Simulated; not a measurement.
# BaMg4Ge3, r2SCAN: a self-consistent calculation at fixed positions

Program: an electronic-structure code (development build), plane waves with its own PAW datasets. The cell is a crystal's, with a point defect. It was generated, and needn't be a real material.

## Input

Lengths are in Å, energies in eV and positions fractional. Keys for the starting density, mixing and convergence are left out.

```yaml
crystal:
  lattice:
    - [4.536724, 0.033609, -0.056009]
    - [0.033609, 4.77529, 0.031035]
    - [-0.10572, 0.05858, 8.801959]
  atoms:
    - { symbol: Ba, position: [0.945952, 0.014204, 0.991604] }
    - { symbol: Mg, position: [0.972171, 0.51317, 0.288514] }
    - { symbol: Mg, position: [0.52258, 0.002392, 0.321173] }
    - { symbol: Mg, position: [0.006629, 0.52504, 0.656386] }
    - { symbol: Ge, position: [0.530749, 0.955969, 0.662307] }
    - { symbol: Mg, position: [0.961084, 0.955543, 0.477946] }
    - { symbol: Ge, position: [0.501542, 0.487353, 0.127453] }
    - { symbol: Ge, position: [0.527386, 0.488989, 0.848983] }
kpoints:
  mp_grid: { grid: [4, 4, 2], shift: [0.5, 0.5, 0.5] }
magnetization:
  spin_polarized: false
scf:
  occupations: { method: fermi_dirac, width: 0.0365 }
  lower_state_search: "off"
hamiltonian:
  pseudopotentials: { kind: paw }
  xc: r2scan
basis:
  ecutwfc: 500
```

## Result

- Free energy: -26579.1084 eV per cell, -3322.3886 eV per atom (its zero depends on the PAW datasets)
- Energy extrapolated to zero smearing: -26579.0999 eV per cell
- Valence electrons: 92
- k-points at the start of the run: 16
- Spin: not polarised

Electrons near each atom are the smooth valence density's integral over a sphere (radii in Å: Ba 1.40, Mg 1.40, Ge 1.40). The spheres may overlap, only waves up to 11 Å⁻¹ are summed, and the values aren't ionic charges.

| Atom | Electrons |
|---|---|
| Ba 1 | 7.41 |
| Mg 2 | 9.02 |
| Mg 3 | 8.94 |
| Mg 4 | 8.87 |
| Ge 5 | 12.82 |
| Mg 6 | 9.22 |
| Ge 7 | 13.05 |
| Ge 8 | 12.95 |

Long-wave Fourier components of the smooth valence density, as the integral over the cell of the density times exp(-iG·r), in electrons:

| h k l | d, Å | Re | Im |
|---|---|---|---|
| 0 0 1 | 8.799 | -2.29 | 1.89 |
| 0 1 0 | 4.775 | -6.35 | 5.15 |
| 1 0 0 | 4.535 | -12.7 | 10.7 |
| 0 0 2 | 4.400 | -11.2 | -5.43 |
| 0 1 1 | 4.220 | -22.5 | -4.89 |
| 0 1 -1 | 4.173 | -16.9 | -7.66 |
| 1 0 -1 | 4.072 | -13.7 | 4.25 |
| 1 0 1 | 3.992 | -14.6 | -5.75 |
| 1 1 0 | 3.313 | -1.35 | 5.51 |
| 1 -1 0 | 3.264 | 0.23 | 0.81 |
| 0 1 2 | 3.257 | 17.2 | 2.88 |
| 0 1 -2 | 3.214 | 11.7 | -3.37 |
| 1 0 -2 | 3.197 | 15.8 | -3.03 |
| 1 0 2 | 3.120 | 11.3 | 2.69 |

This state isn't known to be the ground state.
